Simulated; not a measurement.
# Si6Sr10, r2SCAN: a self-consistent calculation at fixed positions

Program: an electronic-structure code (development build), plane waves with its own PAW datasets. The cell is a slab in vacuum. It was generated, and needn't be a real material.

## Input

Lengths are in Å, energies in eV and positions fractional. Keys for the starting density, mixing and convergence are left out.

```yaml
crystal:
  lattice:
    - [8.17001, 0.0, 0.0]
    - [-0.178782, 8.390285, 0.0]
    - [0.0, 0.0, 22.83845668]
  atoms:
    - { symbol: Si, position: [0.56154, 0.561044, 0.44759758] }
    - { symbol: Si, position: [0.097093, 0.063201, 0.44840613] }
    - { symbol: Sr, position: [0.578979, 0.527785, 0.62245026] }
    - { symbol: Sr, position: [0.074017, 0.056839, 0.62709916] }
    - { symbol: Si, position: [0.673196, 0.159894, 0.62782074] }
    - { symbol: Si, position: [0.169164, 0.436333, 0.62672632] }
    - { symbol: Si, position: [0.469348, 0.942185, 0.62460034] }
    - { symbol: Si, position: [0.93945, 0.661887, 0.62618557] }
    - { symbol: Sr, position: [0.259188, 0.721599, 0.52817714] }
    - { symbol: Sr, position: [0.730032, 0.862467, 0.52275672] }
    - { symbol: Sr, position: [0.87911, 0.382528, 0.52750207] }
    - { symbol: Sr, position: [0.400199, 0.23277, 0.52377451] }
    - { symbol: Sr, position: [0.877893, 0.730908, 0.37217927] }
    - { symbol: Sr, position: [0.400832, 0.902124, 0.38014242] }
    - { symbol: Sr, position: [0.243851, 0.393313, 0.37759452] }
    - { symbol: Sr, position: [0.73519, 0.255598, 0.37570534] }
kpoints:
  mp_grid: { grid: [3, 2, 1], shift: [0.5, 0.5, 0.0] }
magnetization:
  spin_polarized: false
scf:
  occupations: { method: fermi_dirac }
  lower_state_search: "off"
hamiltonian:
  pseudopotentials: { kind: paw }
  xc: r2scan
efield:
  axis: 3
  dipole_correction: true
  amplitude: -0.037
basis:
  ecutwfc: 500
```

## Result

- Free energy: -39384.2192 eV per cell, -2461.5137 eV per atom (its zero depends on the PAW datasets)
- Energy extrapolated to zero smearing: -39383.9475 eV per cell
- Valence electrons: 124
- k-points at the start of the run: 3
- Spin: not polarised

Electrons near each atom are the smooth valence density's integral over a sphere (radii in Å: Si 1.40, Sr 1.40). The spheres may overlap, only waves up to 11 Å⁻¹ are summed, and the values aren't ionic charges.

| Atom | Electrons |
|---|---|
| Si 1 | 3.02 |
| Si 2 | 2.92 |
| Sr 3 | 8.00 |
| Sr 4 | 7.95 |
| Si 5 | 3.04 |
| Si 6 | 2.94 |
| Si 7 | 3.02 |
| Si 8 | 2.96 |
| Sr 9 | 7.99 |
| Sr 10 | 8.00 |
| Sr 11 | 8.00 |
| Sr 12 | 8.01 |
| Sr 13 | 7.93 |
| Sr 14 | 7.96 |
| Sr 15 | 7.95 |
| Sr 16 | 7.94 |

Long-wave Fourier components of the smooth valence density, as its integral over the cell times exp(-iG·r), in electrons:

| h k l | d, Å | Re | Im |
|---|---|---|---|
| 0 0 1 | 22.838 | -99.1 | 1.44 |
| 0 0 2 | 11.419 | 41.9 | -3.57 |
| 0 1 0 | 8.390 | -2.84 | -1.45 |
| 1 0 0 | 8.168 | -3.91 | 1.96 |
| 0 1 1 | 7.876 | 3.13 | 1.13 |
| 0 1 -1 | 7.876 | 1.62 | 0.57 |
| 1 0 1 | 7.691 | 4.01 | -0.48 |
| 1 0 -1 | 7.691 | 3.75 | -2.00 |
| 0 0 3 | 7.613 | 10.9 | 6.62 |
| 0 1 2 | 6.761 | -2.00 | 0.64 |
| 0 1 -2 | 6.761 | -0.50 | 0.38 |
| 1 0 2 | 6.644 | -3.23 | -1.31 |
| 1 0 -2 | 6.644 | -3.86 | 0.81 |
| 1 -1 0 | 5.916 | 1.63 | -3.45 |

This state isn't known to be the ground state.
